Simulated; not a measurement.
# Cu5Tb, r2SCAN: a self-consistent calculation at fixed positions

Program: an electronic-structure code (development build), plane waves with its own PAW datasets. The cell is strained, with displaced atoms. It was generated, and needn't be a real material.

## Input

Lengths are in Å, energies in eV and positions fractional. Keys for the starting density, mixing and convergence are left out.

```yaml
crystal:
  lattice:
    - [4.932011, -0.031744, -0.146929]
    - [-2.493497, 4.374044, 0.155881]
    - [-0.119471, 0.077382, 4.129611]
  atoms:
    - { symbol: Cu, position: [0.507548, 0.007892, 0.481729] }
    - { symbol: Cu, position: [0.486255, 0.500003, 0.494528] }
    - { symbol: Cu, position: [0.000465, 0.494535, 0.513266] }
    - { symbol: Tb, position: [0.025479, 0.012507, 0.008899] }
    - { symbol: Cu, position: [0.351915, 0.689554, 0.012478] }
    - { symbol: Cu, position: [0.648742, 0.325501, 0.989096] }
kpoints:
  mp_grid: { grid: [4, 4, 5], shift: [0.5, 0.5, 0.5] }
magnetization:
  spin_polarized: false
scf:
  occupations: { method: fermi_dirac }
  lower_state_search: standard
hamiltonian:
  pseudopotentials: { kind: paw }
  xc: r2scan
basis:
  ecutwfc: 500
```

## Result

- Free energy: -43108.3500 eV per cell, -7184.7250 eV per atom (its zero depends on the PAW datasets)
- Energy extrapolated to zero smearing: -43108.2529 eV per cell
- Valence electrons: 114
- k-points at the start of the run: 40
- Spin: not polarised

Electrons near each atom are the smooth valence density's integral over a sphere (radii in Å: Cu 1.40, Tb 1.40). The spheres may overlap, only waves up to 11 Å⁻¹ are summed, and the values aren't ionic charges.

| Atom | Electrons |
|---|---|
| Cu 1 | 18.85 |
| Cu 2 | 18.84 |
| Cu 3 | 18.82 |
| Tb 4 | 16.83 |
| Cu 5 | 18.81 |
| Cu 6 | 18.81 |

Long-wave Fourier components of the smooth valence density, as the integral over the cell of the density times exp(-iG·r), in electrons:

| h k l | d, Å | Re | Im |
|---|---|---|---|
| 0 1 0 | 4.356 | -15.9 | -1.90 |
| 1 -1 0 | 4.308 | -18.3 | 0.11 |
| 1 0 0 | 4.267 | -22.0 | -2.96 |
| 0 0 1 | 4.122 | -2.11 | -2.03 |
| 1 -1 -1 | 3.087 | 10.4 | -2.87 |
| 0 1 1 | 3.051 | 16.2 | -2.22 |
| 1 0 -1 | 3.014 | 10.4 | -4.05 |
| 0 1 -1 | 2.940 | 12.1 | 3.91 |
| 1 0 1 | 2.918 | 6.59 | 1.67 |
| 1 -1 1 | 2.880 | 13.4 | -3.80 |
| 1 -2 0 | 2.514 | 23.0 | -0.37 |
| 1 1 0 | 2.489 | 22.1 | -1.58 |
| 2 -1 0 | 2.463 | 22.5 | -3.51 |
| 1 -2 -1 | 2.208 | 44.9 | 2.54 |

This state isn't known to be the ground state. Spin polarisation was switched off, and a magnetic state may lie much lower.
